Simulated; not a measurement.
# OH2, PBE: a self-consistent calculation at fixed positions

Program: an electronic-structure code (development build), plane waves with its own PAW datasets. The system is an isolated atom, molecule or cluster in a periodic box.

## Input

Lengths are in Å, energies in eV and positions fractional. Keys for the starting density, mixing and convergence are left out.

```yaml
crystal:
  lattice:
    - [12.919181, 0.0, 0.0]
    - [0.0, 12.173364, 0.0]
    - [0.0, 0.0, 11.900905]
  atoms:
    - { symbol: O, position: [0.51070064, 0.526040826, 0.484809958] }
    - { symbol: H, position: [0.446597767, 0.511753495, 0.491209431] }
    - { symbol: H, position: [0.553402233, 0.473959174, 0.515190042] }
kpoints:
  mp_grid: { grid: [1, 1, 1], shift: [0.0, 0.0, 0.0] }
magnetization:
  spin_polarized: false
scf:
  occupations: { method: fermi_dirac }
  lower_state_search: "off"
hamiltonian:
  pseudopotentials: { kind: paw }
  xc: pbe
basis:
  ecutwfc: 420
```

## Result

- Free energy: -598.6647 eV per cell, -199.5549 eV per atom (its zero depends on the PAW datasets)
- Energy extrapolated to zero smearing: -598.6647 eV per cell
- Valence electrons: 8
- k-points at the start of the run: 1
- Spin: not polarised

Electrons near each atom are the smooth valence density's integral over a sphere (radii in Å: O 0.95, H 0.66). The spheres may overlap, only waves up to 11 Å⁻¹ are summed, and the values aren't ionic charges.

| Atom | Electrons |
|---|---|
| O 1 | 6.13 |
| H 2 | 1.42 |
| H 3 | 1.19 |

Long-wave Fourier components of the smooth valence density, as its integral over the cell times exp(-iG·r), in electrons:

| h k l | d, Å | Re | Im |
|---|---|---|---|
| 1 0 0 | 12.919 | -7.76 | 0.44 |
| 0 1 0 | 12.173 | -7.71 | 1.01 |
| 0 0 1 | 11.901 | -7.75 | -0.60 |
| 1 1 0 | 8.860 | 7.44 | -1.41 |
| 1 -1 0 | 8.860 | 7.51 | 0.56 |
| 1 0 1 | 8.753 | 7.54 | 0.15 |
| 1 0 -1 | 8.753 | 7.51 | -1.01 |
| 0 1 1 | 8.510 | 7.57 | -0.40 |
| 0 1 -1 | 8.510 | 7.38 | -1.55 |
| 1 1 1 | 7.107 | -7.33 | 0.81 |
| 1 1 -1 | 7.107 | -7.11 | 1.92 |
| 1 -1 1 | 7.107 | -7.21 | -1.12 |
| 1 -1 -1 | 7.107 | -7.37 | 0.02 |
| 2 0 0 | 6.460 | 7.10 | -0.83 |

This state isn't known to be the ground state.
